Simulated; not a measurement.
# Si2Cu, RPBE: a self-consistent calculation at fixed positions

Program: an electronic-structure code (development build), plane waves with its own PAW datasets. The cell is a known structure type with other elements put in, at an estimated volume. It was generated, and needn't be a real material.

## Input

Lengths are in Å, energies in eV and positions fractional. Keys for the starting density, mixing and convergence are left out.

```yaml
crystal:
  lattice:
    - [2.74147, 0.0, 0.0]
    - [0.0, 2.74147, 0.0]
    - [0.0, 0.0, 5.65634]
  atoms:
    - { symbol: Si, position: [0.5, 0.5, 0.295] }
    - { symbol: Si, position: [0.5, 0.5, 0.705] }
    - { symbol: Cu, position: [0.0, 0.0, 0.0] }
kpoints:
  mp_grid: { grid: [7, 7, 3], shift: [0.0, 0.0, 0.5] }
magnetization:
  spin_polarized: false
scf:
  occupations: { method: fermi_dirac, width: 0.0907 }
  lower_state_search: "off"
hamiltonian:
  pseudopotentials: { kind: paw }
  xc: rpbe
basis:
  ecutwfc: 420
```

## Result

- Free energy: -7907.2185 eV per cell, -2635.7395 eV per atom (its zero depends on the PAW datasets)
- Energy extrapolated to zero smearing: -7907.2014 eV per cell
- Valence electrons: 27
- k-points at the start of the run: 20
- Spin: not polarised

Electrons near each atom are the smooth valence density's integral over a sphere (radii in Å: Si 1.40, Cu 1.40). The spheres may overlap, only waves up to 11 Å⁻¹ are summed, and the values aren't ionic charges.

| Atom | Electrons |
|---|---|
| Si 1 | 3.47 |
| Si 2 | 3.47 |
| Cu 3 | 18.88 |

Long-wave Fourier components of the smooth valence density, as its integral over the cell times exp(-iG·r), in electrons:

| h k l | d, Å | Re | Im |
|---|---|---|---|
| 0 0 1 | 5.656 | 15.9 | 0.00 |
| 0 0 2 | 2.828 | 12.7 | 0.00 |
| 0 1 0 | 2.741 | 12.4 | 0.00 |
| 1 0 0 | 2.741 | 12.4 | 0.00 |
| 0 1 1 | 2.467 | 13.4 | 0.00 |
| 0 1 -1 | 2.467 | 13.4 | 0.00 |
| 1 0 1 | 2.467 | 13.4 | 0.00 |
| 1 0 -1 | 2.467 | 13.4 | 0.00 |
| 0 1 2 | 1.968 | 11.1 | 0.00 |
| 0 1 -2 | 1.968 | 11.1 | 0.00 |
| 1 0 2 | 1.968 | 11.1 | 0.00 |
| 1 0 -2 | 1.968 | 11.1 | 0.00 |
| 1 1 0 | 1.938 | 11.0 | 0.00 |
| 1 -1 0 | 1.938 | 11.0 | 0.00 |

This state isn't known to be the ground state.
